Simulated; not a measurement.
# O12Dy2Nb2Ba4, PBE: a self-consistent calculation at fixed positions

Program: an electronic-structure code (development build), plane waves with its own PAW datasets. The cell is a known structure type with other elements put in, then strained and with its atoms displaced. It was generated, and needn't be a real material.

## Input

Lengths are in Å, energies in eV and positions fractional. Keys for the starting density, mixing and convergence are left out.

```yaml
crystal:
  lattice:
    - [-3.097644, 3.01269, 4.302141]
    - [3.048905, -3.05034, 4.30848]
    - [6.240113, 6.157115, -0.046752]
  atoms:
    - { symbol: O, position: [0.052055, 0.015853, 0.219465] }
    - { symbol: O, position: [0.558951, 0.539838, 0.732144] }
    - { symbol: O, position: [0.260509, 0.732449, 0.013866] }
    - { symbol: O, position: [0.733165, 0.199757, 0.524124] }
    - { symbol: O, position: [0.46834, 0.477327, 0.237451] }
    - { symbol: O, position: [0.967827, 0.988247, 0.766183] }
    - { symbol: O, position: [0.257052, 0.781527, 0.493488] }
    - { symbol: O, position: [0.759516, 0.266833, 0.967133] }
    - { symbol: Dy, position: [0.236941, 0.749326, 0.768583], spin: 5.0 }
    - { symbol: Dy, position: [0.757857, 0.239071, 0.262131], spin: 5.0 }
    - { symbol: O, position: [0.017225, 0.552462, 0.270539] }
    - { symbol: O, position: [0.522738, 0.028338, 0.776395] }
    - { symbol: O, position: [0.479208, 0.945777, 0.228595] }
    - { symbol: O, position: [0.996941, 0.418932, 0.729567] }
    - { symbol: Nb, position: [0.256283, 0.748908, 0.259428], spin: 1.0 }
    - { symbol: Nb, position: [0.749885, 0.265112, 0.744295], spin: 1.0 }
    - { symbol: Ba, position: [0.269386, 0.227008, 0.48397] }
    - { symbol: Ba, position: [0.741197, 0.748976, 0.988369] }
    - { symbol: Ba, position: [0.268239, 0.285023, 0.99283] }
    - { symbol: Ba, position: [0.744702, 0.753645, 0.505716] }
kpoints:
  mp_grid: { grid: [3, 3, 2], shift: [0.0, 0.0, 0.0] }
magnetization:
  spin_polarized: true
scf:
  occupations: { method: fermi_dirac, width: 0.0984 }
hamiltonian:
  pseudopotentials: { kind: paw }
  xc: pbe
basis:
  ecutwfc: 420
```

## Result

- Free energy: -60951.1241 eV per cell, -3047.5562 eV per atom (its zero depends on the PAW datasets)
- Energy extrapolated to zero smearing: -60950.9965 eV per cell
- Valence electrons: 178
- k-points at the start of the run: 10
- Spin: collinear
- Total spin moment of the cell: about 10.0 μB

Electrons near each atom are the smooth valence density's integral over a sphere (radii in Å: O 0.95, Dy 1.40, Nb 1.40, Ba 1.40). The spheres may overlap, only waves up to 11 Å⁻¹ are summed, and the values aren't ionic charges. The spin moments are the program's own, from other spheres that don't overlap.

| Atom | Electrons | Spin moment, μB |
|---|---|---|
| O 1 | 5.65 | 0.02 |
| O 2 | 5.68 | 0.02 |
| O 3 | 5.68 | 0.04 |
| O 4 | 5.71 | 0.01 |
| O 5 | 5.65 | 0.02 |
| O 6 | 5.65 | 0.04 |
| O 7 | 5.64 | 0.02 |
| O 8 | 5.67 | 0.01 |
| Dy 9 | 17.89 | 4.84 |
| Dy 10 | 17.79 | 4.74 |
| O 11 | 5.71 | 0.00 |
| O 12 | 5.66 | 0.02 |
| O 13 | 5.75 | 0.01 |
| O 14 | 5.80 | 0.00 |
| Nb 15 | 12.06 | 0.00 |
| Nb 16 | 12.32 | 0.00 |
| Ba 17 | 7.35 | 0.00 |
| Ba 18 | 7.35 | 0.00 |
| Ba 19 | 7.36 | 0.00 |
| Ba 20 | 7.36 | 0.00 |

Long-wave Fourier components of the smooth valence density, as the integral over the cell of the density times exp(-iG·r), in electrons:

| h k l | d, Å | Re | Im |
|---|---|---|---|
| 0 0 1 | 8.765 | 1.46 | 1.84 |
| 1 0 0 | 6.096 | -1.31 | -0.08 |
| 0 1 0 | 6.096 | 2.20 | 0.96 |
| 1 0 -1 | 5.048 | -1.48 | -4.88 |
| 0 1 1 | 5.006 | -9.12 | 1.62 |
| 0 1 -1 | 5.003 | 5.37 | 3.79 |
| 1 0 1 | 4.962 | 0.43 | -1.92 |
| 0 0 2 | 4.383 | -46.4 | 5.89 |
| 1 -1 0 | 4.316 | -46.5 | 2.25 |
| 1 1 0 | 4.305 | 47.2 | -1.20 |
| 1 -1 -1 | 3.893 | 0.80 | 2.24 |
| 1 1 -1 | 3.883 | 0.25 | 0.11 |
| 1 -1 1 | 3.852 | 1.95 | 1.44 |
| 1 1 1 | 3.845 | 2.98 | 0.71 |

This state isn't known to be the ground state. An open f shell has many self-consistent states, and a run often ends in a higher one.
